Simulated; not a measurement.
# Mn2O2Br2, r2SCAN: a self-consistent calculation at fixed positions

Program: an electronic-structure code (development build), plane waves with its own PAW datasets. The cell is a known structure type with other elements put in, then strained and with its atoms displaced. It was generated, and needn't be a real material.

## Input

Lengths are in Å, energies in eV and positions fractional. Keys for the starting density, mixing and convergence are left out.

```yaml
crystal:
  lattice:
    - [3.968066, 0.04072, 0.03605]
    - [0.04072, 3.686721, -0.059306]
    - [0.067861, -0.111638, 7.210207]
  atoms:
    - { symbol: Mn, position: [0.012525, 0.502545, 0.155785] }
    - { symbol: Mn, position: [0.470698, 0.979081, 0.834083] }
    - { symbol: O, position: [0.020487, 0.973226, 0.997263] }
    - { symbol: O, position: [0.528818, 0.514109, 0.976014] }
    - { symbol: Br, position: [0.008043, 0.520763, 0.64983] }
    - { symbol: Br, position: [0.466952, 0.02448, 0.368104] }
kpoints:
  mp_grid: { grid: [5, 5, 3], shift: [0.0, 0.5, 0.5] }
magnetization:
  spin_polarized: true
scf:
  occupations: { method: fermi_dirac }
hamiltonian:
  pseudopotentials: { kind: paw }
  xc: r2scan
basis:
  ecutwfc: 500
```

## Result

- Free energy: -14531.6638 eV per cell, -2421.9440 eV per atom (its zero depends on the PAW datasets)
- Energy extrapolated to zero smearing: -14531.6084 eV per cell
- Valence electrons: 56
- k-points at the start of the run: 38
- Spin: collinear
- Total spin moment of the cell: about 8.0 μB

Electrons near each atom are the smooth valence density's integral over a sphere (radii in Å: Mn 1.40, O 0.95, Br 1.40). The spheres may overlap, only waves up to 11 Å⁻¹ are summed, and the values aren't ionic charges. The spin moments are the program's own, from other spheres that don't overlap.

| Atom | Electrons | Spin moment, μB |
|---|---|---|
| Mn 1 | 13.68 | 3.99 |
| Mn 2 | 13.85 | 3.77 |
| O 3 | 5.55 | -0.33 |
| O 4 | 5.54 | -0.35 |
| Br 5 | 6.06 | -0.14 |
| Br 6 | 6.05 | -0.09 |

Long-wave Fourier components of the smooth valence density, as its integral over the cell times exp(-iG·r), in electrons:

| h k l | d, Å | Re | Im |
|---|---|---|---|
| 0 0 1 | 7.207 | 18.4 | 1.85 |
| 1 0 0 | 3.967 | 0.29 | -3.91 |
| 0 1 0 | 3.685 | -0.15 | 2.88 |
| 0 0 2 | 3.603 | -1.52 | 1.19 |
| 1 0 1 | 3.503 | 1.53 | -14.2 |
| 1 0 -1 | 3.448 | 0.55 | 12.8 |
| 0 1 -1 | 3.324 | 1.00 | -10.2 |
| 0 1 1 | 3.239 | -2.77 | 14.3 |
| 1 1 0 | 2.729 | -15.2 | -2.76 |
| 1 0 2 | 2.693 | 1.71 | -21.1 |
| 1 -1 0 | 2.671 | -15.3 | -2.45 |
| 1 0 -2 | 2.642 | -0.19 | 23.5 |
| 0 1 -2 | 2.618 | 0.02 | -19.6 |
| 1 1 -1 | 2.562 | -2.41 | -2.59 |

This state isn't known to be the ground state.
